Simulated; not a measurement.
# WOCl4, r2SCAN0: a self-consistent calculation at fixed positions

Program: an electronic-structure code (development build), plane waves with its own PAW datasets. The cell matches entry 1537407 of the Crystallography Open Database, at 0.981 times its volume per atom.

## Input

Lengths are in Å, energies in eV and positions fractional. Keys for the starting density, mixing and convergence are left out.

```yaml
crystal:
  lattice:
    - [0.0, 0.0, 3.969456]
    - [4.212889, -4.212889, 1.984728]
    - [4.212889, 4.212889, -1.984728]
  atoms:
    - { symbol: W, position: [0.0, 0.0, 0.0] }
    - { symbol: O, position: [0.545, 0.0, 0.0] }
    - { symbol: Cl, position: [0.3373, 0.8085, 0.3253] }
    - { symbol: Cl, position: [0.1458, 0.6747, 0.8085] }
    - { symbol: Cl, position: [0.8205, 0.1915, 0.6747] }
    - { symbol: Cl, position: [0.012, 0.3253, 0.1915] }
kpoints:
  mp_grid: { grid: [3, 2, 2], shift: [0, 0, 0] }
magnetization:
  spin_polarized: false
scf:
  occupations: { method: fermi_dirac }
hamiltonian:
  pseudopotentials: { kind: paw }
  xc: r2scan0
basis:
  ecutwfc: 500
```

## Result

The hybrid ran on the mesh above. Its free energy and density were then corrected to a 5×3×3 mesh, by adding the change that an r2SCAN run showed between the two meshes.

- Free energy: -15299.7180 eV per cell, -2549.9530 eV per atom (its zero depends on the PAW datasets)
- Valence electrons: 48
- k-points at the start of the run: 8
- Spin: not polarised

Electrons near each atom are the smooth valence density's integral over a sphere (radii in Å: W 1.40, O 0.95, Cl 1.28). The spheres may overlap, only waves up to 11 Å⁻¹ are summed, and the values aren't ionic charges.

| Atom | Electrons |
|---|---|
| W 1 | 12.79 |
| O 2 | 5.77 |
| Cl 3 | 6.27 |
| Cl 4 | 6.27 |
| Cl 5 | 6.27 |
| Cl 6 | 6.27 |

Long-wave Fourier components of the smooth valence density, as its integral over the cell times exp(-iG·r), in electrons:

| h k l | d, Å | Re | Im |
|---|---|---|---|
| 0 0 1 | 5.958 | 15.8 | 0.00 |
| 0 1 0 | 5.958 | 15.8 | 0.00 |
| 0 1 1 | 4.213 | 11.3 | 0.00 |
| 0 1 -1 | 4.213 | 11.3 | 0.00 |
| 1 0 0 | 3.591 | 10.2 | -2.13 |
| 1 0 -1 | 3.591 | 10.2 | -2.13 |
| 1 1 0 | 3.591 | 10.2 | -2.13 |
| 1 1 -1 | 3.591 | 10.2 | -2.13 |
| 0 0 2 | 2.979 | 2.14 | 0.00 |
| 0 2 0 | 2.979 | 2.14 | 0.00 |
| 1 0 1 | 2.733 | 1.42 | 1.71 |
| 1 0 -2 | 2.733 | -6.71 | 6.07 |
| 1 1 1 | 2.733 | -6.71 | 6.07 |
| 1 1 -2 | 2.733 | 1.42 | 1.71 |

This state isn't known to be the ground state.
